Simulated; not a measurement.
# K3RbO8Pr4, PBE +U: a self-consistent calculation at fixed positions

Program: an electronic-structure code (development build), plane waves with its own PAW datasets. The cell is a crystal's, with a point defect. It was generated, and needn't be a real material.

## Input

Lengths are in Å, energies in eV and positions fractional. Keys for the starting density, mixing and convergence are left out.

```yaml
crystal:
  lattice:
    - [5.50255, 3.17591, 0.005853]
    - [-3.675186, 6.363631, -0.009521]
    - [0.010768, -2.124378, 6.275852]
  atoms:
    - { symbol: K, position: [0.957335, 0.996178, 0.966142] }
    - { symbol: K, position: [0.977713, 0.492524, 0.941169] }
    - { symbol: K, position: [0.516809, 0.725858, 0.030449] }
    - { symbol: Rb, position: [0.502508, 0.259434, 0.036153] }
    - { symbol: O, position: [0.118444, 0.162063, 0.689878] }
    - { symbol: O, position: [0.075369, 0.64992, 0.679438] }
    - { symbol: O, position: [0.625428, 0.952726, 0.701287] }
    - { symbol: O, position: [0.623673, 0.405396, 0.690764] }
    - { symbol: O, position: [0.428532, 0.550224, 0.301996] }
    - { symbol: O, position: [0.387376, 0.099549, 0.29645] }
    - { symbol: O, position: [0.884891, 0.291944, 0.311375] }
    - { symbol: O, position: [0.87024, 0.814623, 0.332071] }
    - { symbol: Pr, position: [0.23047, 0.357125, 0.482222], spin: 2.0 }
    - { symbol: Pr, position: [0.285652, 0.890929, 0.52924], spin: 2.0 }
    - { symbol: Pr, position: [0.716649, 0.118001, 0.49189], spin: 2.0 }
    - { symbol: Pr, position: [0.785999, 0.630834, 0.488232], spin: 2.0 }
kpoints:
  mp_grid: { grid: [3, 3, 3], shift: [0.0, 0.0, 0.5] }
magnetization:
  spin_polarized: true
scf:
  occupations: { method: gaussian, width: 0.0955 }
hamiltonian:
  pseudopotentials: { kind: paw }
  xc: pbe
  hubbard:
    sites: [{ species: Pr, l: f, u_eff: 4.5 }]
    projectors: all-electron-ortho-atomic
total_charge: 1
basis:
  ecutwfc: 420
```

## Result

- Free energy: -40183.1652 eV per cell, -2511.4478 eV per atom (its zero depends on the PAW datasets)
- Energy extrapolated to zero smearing: -40183.1642 eV per cell
- Valence electrons: 135
- k-points at the start of the run: 14
- Spin: collinear
- Total spin moment of the cell: about 7.0 μB

Electrons near each atom are the smooth valence density's integral over a sphere (radii in Å: K 1.40, Rb 1.40, O 0.95, Pr 1.40). The spheres may overlap, only waves up to 11 Å⁻¹ are summed, and the values aren't ionic charges. The spin moments are the program's own, from other spheres that don't overlap.

| Atom | Electrons | Spin moment, μB |
|---|---|---|
| K 1 | 7.89 | 0.00 |
| K 2 | 7.91 | 0.00 |
| K 3 | 7.87 | 0.00 |
| Rb 4 | 7.58 | 0.00 |
| O 5 | 5.61 | -0.04 |
| O 6 | 5.70 | -0.07 |
| O 7 | 5.68 | -0.04 |
| O 8 | 5.58 | -0.12 |
| O 9 | 5.59 | -0.08 |
| O 10 | 5.67 | -0.03 |
| O 11 | 5.64 | -0.05 |
| O 12 | 5.68 | -0.08 |
| Pr 13 | 10.45 | 1.85 |
| Pr 14 | 10.38 | 1.88 |
| Pr 15 | 10.57 | 1.74 |
| Pr 16 | 10.70 | 1.38 |

Long-wave Fourier components of the smooth valence density, as its integral over the cell times exp(-iG·r), in electrons:

| h k l | d, Å | Re | Im |
|---|---|---|---|
| 0 1 0 | 7.048 | 0.91 | -4.93 |
| 0 0 1 | 6.274 | -29.0 | 0.81 |
| 1 0 0 | 6.267 | -1.04 | 7.26 |
| 0 1 -1 | 5.528 | -0.65 | -0.55 |
| 1 0 -1 | 4.851 | -1.70 | -6.81 |
| 1 -1 0 | 4.796 | 1.08 | -1.94 |
| 1 1 0 | 4.578 | -7.02 | 2.13 |
| 1 1 -1 | 4.388 | 6.75 | -0.36 |
| 0 1 1 | 4.140 | -4.08 | 3.28 |
| 1 0 1 | 4.109 | -0.36 | 9.53 |
| 1 -1 1 | 3.939 | 5.26 | -3.11 |
| 1 -1 -1 | 3.693 | 1.23 | 9.62 |
| 0 2 -1 | 3.529 | 4.15 | -9.09 |
| 0 2 0 | 3.524 | 1.04 | -3.96 |

This state isn't known to be the ground state. An open f shell has many self-consistent states, and a run often ends in a higher one.
